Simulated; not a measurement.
# Cs2H6B6, a composed functional: a self-consistent calculation at fixed positions

Program: an electronic-structure code (development build), plane waves with its own PAW datasets. The cell is a known structure type with other elements put in, at an estimated volume, with no exact symmetry. It was generated, and needn't be a real material.

## Input

Lengths are in Å, energies in eV and positions fractional. Keys for the starting density, mixing and convergence are left out.

```yaml
crystal:
  lattice:
    - [0.01653458, 4.83846871, 4.69153991]
    - [4.77448045, -0.03554261, 4.74361711]
    - [4.75952522, 4.87559068, -0.02058637]
  atoms:
    - { symbol: Cs, position: [0.252713, 0.245905, 0.253686] }
    - { symbol: Cs, position: [0.74777, 0.746656, 0.750088] }
    - { symbol: H, position: [0.760796, 0.251012, 0.238844] }
    - { symbol: H, position: [0.236482, 0.753244, 0.249687] }
    - { symbol: H, position: [0.247729, 0.757857, 0.75332] }
    - { symbol: H, position: [0.757337, 0.23964, 0.755944] }
    - { symbol: H, position: [0.254261, 0.238766, 0.747958] }
    - { symbol: H, position: [0.754857, 0.760243, 0.249951] }
    - { symbol: B, position: [0.871924, 0.12715, 0.12553] }
    - { symbol: B, position: [0.1315, 0.864458, 0.12152] }
    - { symbol: B, position: [0.132992, 0.873299, 0.870356] }
    - { symbol: B, position: [0.872688, 0.121189, 0.867948] }
    - { symbol: B, position: [0.122044, 0.127025, 0.877056] }
    - { symbol: B, position: [0.873821, 0.87176, 0.135727] }
kpoints:
  mp_grid: { grid: [4, 3, 3], shift: [0.5, 0.0, 0.0] }
magnetization:
  spin_polarized: false
scf:
  occupations: { method: fermi_dirac }
  lower_state_search: "off"
hamiltonian:
  pseudopotentials: { kind: paw }
  xc: { exchange: { rpw86: 0.21, b88: 0.79 }, correlation: pbe }
basis:
  ecutwfc: 420
```

## Result

- Free energy: -12442.2819 eV per cell, -888.7344 eV per atom (its zero depends on the PAW datasets)
- Energy extrapolated to zero smearing: -12442.2819 eV per cell
- Valence electrons: 42
- k-points at the start of the run: 18
- Spin: not polarised

Electrons near each atom are the smooth valence density's integral over a sphere (radii in Å: Cs 1.40, H 0.66, B 1.15). The spheres may overlap, only waves up to 11 Å⁻¹ are summed, and the values aren't ionic charges.

| Atom | Electrons |
|---|---|
| Cs 1 | 6.69 |
| Cs 2 | 6.69 |
| H 3 | 0.84 |
| H 4 | 0.83 |
| H 5 | 0.86 |
| H 6 | 0.86 |
| H 7 | 0.82 |
| H 8 | 0.88 |
| B 9 | 3.72 |
| B 10 | 3.73 |
| B 11 | 3.77 |
| B 12 | 3.63 |
| B 13 | 3.75 |
| B 14 | 3.79 |

Long-wave Fourier components of the smooth valence density, as its integral over the cell times exp(-iG·r), in electrons:

| h k l | d, Å | Re | Im |
|---|---|---|---|
| 0 1 0 | 5.566 | 10.6 | 0.16 |
| 0 0 1 | 5.542 | 10.2 | 0.02 |
| 1 1 1 | 5.511 | 11.0 | 0.12 |
| 1 0 0 | 5.485 | 10.2 | -0.05 |
| 1 0 1 | 4.874 | -0.49 | -0.03 |
| 0 1 1 | 4.759 | -0.45 | 0.09 |
| 1 1 0 | 4.727 | -0.36 | -0.15 |
| 0 1 -1 | 3.420 | 9.15 | 0.07 |
| 1 1 2 | 3.406 | 9.21 | -0.29 |
| 1 -1 0 | 3.404 | 9.04 | -0.18 |
| 2 1 1 | 3.368 | 9.10 | -0.09 |
| 1 2 1 | 3.365 | 9.10 | 0.83 |
| 1 0 -1 | 3.343 | 8.79 | 0.10 |
| 1 -1 1 | 2.938 | 1.38 | 0.00 |

This state isn't known to be the ground state.
